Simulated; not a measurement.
# EuLi, PBE +U: a self-consistent calculation at fixed positions

Program: an electronic-structure code (development build), plane waves with its own PAW datasets. The cell is a known structure type with other elements put in, then strained and with its atoms displaced. It was generated, and needn't be a real material.

## Input

Lengths are in Å, energies in eV and positions fractional. Keys for the starting density, mixing and convergence are left out.

```yaml
crystal:
  lattice:
    - [-0.062956, 2.83868, 2.859954]
    - [2.825378, 0.006339, 2.790659]
    - [2.876901, 2.820908, -0.045184]
  atoms:
    - { symbol: Eu, position: [0.998161, 0.998676, 0.000846] }
    - { symbol: Li, position: [0.496014, 0.508373, 0.503253] }
kpoints:
  mp_grid: { grid: [5, 6, 5], shift: [0.0, 0.5, 0.0] }
magnetization:
  spin_polarized: true
scf:
  occupations: { method: gaussian, width: 0.0208 }
hamiltonian:
  pseudopotentials: { kind: paw }
  xc: pbe
  hubbard:
    projectors: all-electron-ortho-atomic
    sites: [{ species: Eu, l: f, u_eff: 3.17 }]
basis:
  ecutwfc: 420
```

## Result

- Free energy: -8969.7050 eV per cell, -4484.8525 eV per atom (its zero depends on the PAW datasets)
- Energy extrapolated to zero smearing: -8969.7048 eV per cell
- Valence electrons: 20
- k-points at the start of the run: 75
- Spin: collinear
- Total spin moment of the cell: about 8.5 μB

Electrons near each atom are the smooth valence density's integral over a sphere (radii in Å: Eu 1.40, Li 1.40). The spheres may overlap, only waves up to 11 Å⁻¹ are summed, and the values aren't ionic charges. The spin moments are the program's own, from other spheres that don't overlap.

| Atom | Electrons | Spin moment, μB |
|---|---|---|
| Eu 1 | 14.93 | 7.05 |
| Li 2 | 2.83 | 0.32 |

Eigenvalues of the Hubbard occupation matrices (spin up; spin down):

- Eu 1 4f: 0.98 0.98 0.98 0.98 0.98 0.99 0.99; 0.00 0.00 0.00 0.00 0.00 0.00 0.00

Long-wave Fourier components of the smooth valence density, as its integral over the cell times exp(-iG·r), in electrons:

| h k l | d, Å | Re | Im |
|---|---|---|---|
| 1 0 0 | 3.350 | 8.72 | 0.07 |
| 0 0 1 | 3.322 | 8.66 | -0.02 |
| 1 1 1 | 3.254 | 8.52 | 0.24 |
| 0 1 0 | 3.244 | 8.51 | 0.18 |
| 0 1 1 | 2.881 | 11.1 | -0.10 |
| 1 1 0 | 2.846 | 11.0 | 0.14 |
| 1 0 1 | 2.826 | 10.9 | 0.07 |
| 1 0 -1 | 2.066 | 7.89 | 0.17 |
| 1 -1 0 | 2.021 | 7.66 | 0.13 |
| 2 1 1 | 2.014 | 7.63 | 0.13 |
| 1 1 2 | 2.014 | 7.63 | -0.04 |
| 0 1 -1 | 1.997 | 7.54 | 0.04 |
| 1 2 1 | 1.986 | 7.48 | -0.01 |
| 1 -1 -1 | 1.755 | 3.40 | -0.09 |

This state isn't known to be the ground state.
